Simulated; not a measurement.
# Bi, CAM-B3LYP: a self-consistent calculation at fixed positions

Program: an electronic-structure code (development build), plane waves with its own PAW datasets. The system is an isolated atom, molecule or cluster in a periodic box.

## Input

Lengths are in Å, energies in eV and positions fractional. Keys for the starting density, mixing and convergence are left out.

```yaml
crystal:
  lattice:
    - [8.033309, 0.0, 0.0]
    - [0.0, 8.402871, 0.0]
    - [0.0, 0.0, 7.959089]
  atoms:
    - { symbol: Bi, position: [0.5, 0.5, 0.5], spin: 3.0 }
kpoints:
  mp_grid: { grid: [1, 1, 1], shift: [0, 0, 0] }
magnetization:
  spin_polarized: true
scf:
  occupations: { method: fermi_dirac }
hamiltonian:
  pseudopotentials: { kind: paw }
  xc: cam_b3lyp
basis:
  ecutwfc: 420
```

## Result

- Free energy: -12429.2400 eV per cell, -12429.2400 eV per atom (its zero depends on the PAW datasets)
- Energy extrapolated to zero smearing: -12429.2400 eV per cell
- Valence electrons: 15
- k-points at the start of the run: 1
- Spin: collinear
- Total spin moment of the cell: about 3.0 μB

Electrons near each atom are the smooth valence density's integral over a sphere (radii in Å: Bi 1.40). The spheres may overlap, only waves up to 11 Å⁻¹ are summed, and the values aren't ionic charges. The spin moments are the program's own, from other spheres that don't overlap.

| Atom | Electrons | Spin moment, μB |
|---|---|---|
| Bi 1 | 12.67 | 2.98 |

Long-wave Fourier components of the smooth valence density, as its integral over the cell times exp(-iG·r), in electrons:

| h k l | d, Å | Re | Im |
|---|---|---|---|
| 0 1 0 | 8.403 | -13.6 | 0.00 |
| 1 0 0 | 8.033 | -13.5 | 0.00 |
| 0 0 1 | 7.959 | -13.4 | 0.00 |
| 1 1 0 | 5.807 | 12.3 | 0.00 |
| 1 -1 0 | 5.807 | 12.3 | 0.00 |
| 0 1 1 | 5.778 | 12.3 | 0.00 |
| 0 1 -1 | 5.778 | 12.3 | 0.00 |
| 1 0 1 | 5.654 | 12.2 | 0.00 |
| 1 0 -1 | 5.654 | 12.2 | 0.00 |
| 1 1 1 | 4.691 | -11.2 | 0.00 |
| 1 1 -1 | 4.691 | -11.2 | 0.00 |
| 1 -1 1 | 4.691 | -11.2 | 0.00 |
| 1 -1 -1 | 4.691 | -11.2 | 0.00 |
| 0 2 0 | 4.201 | 10.4 | 0.00 |

This state isn't known to be the ground state.
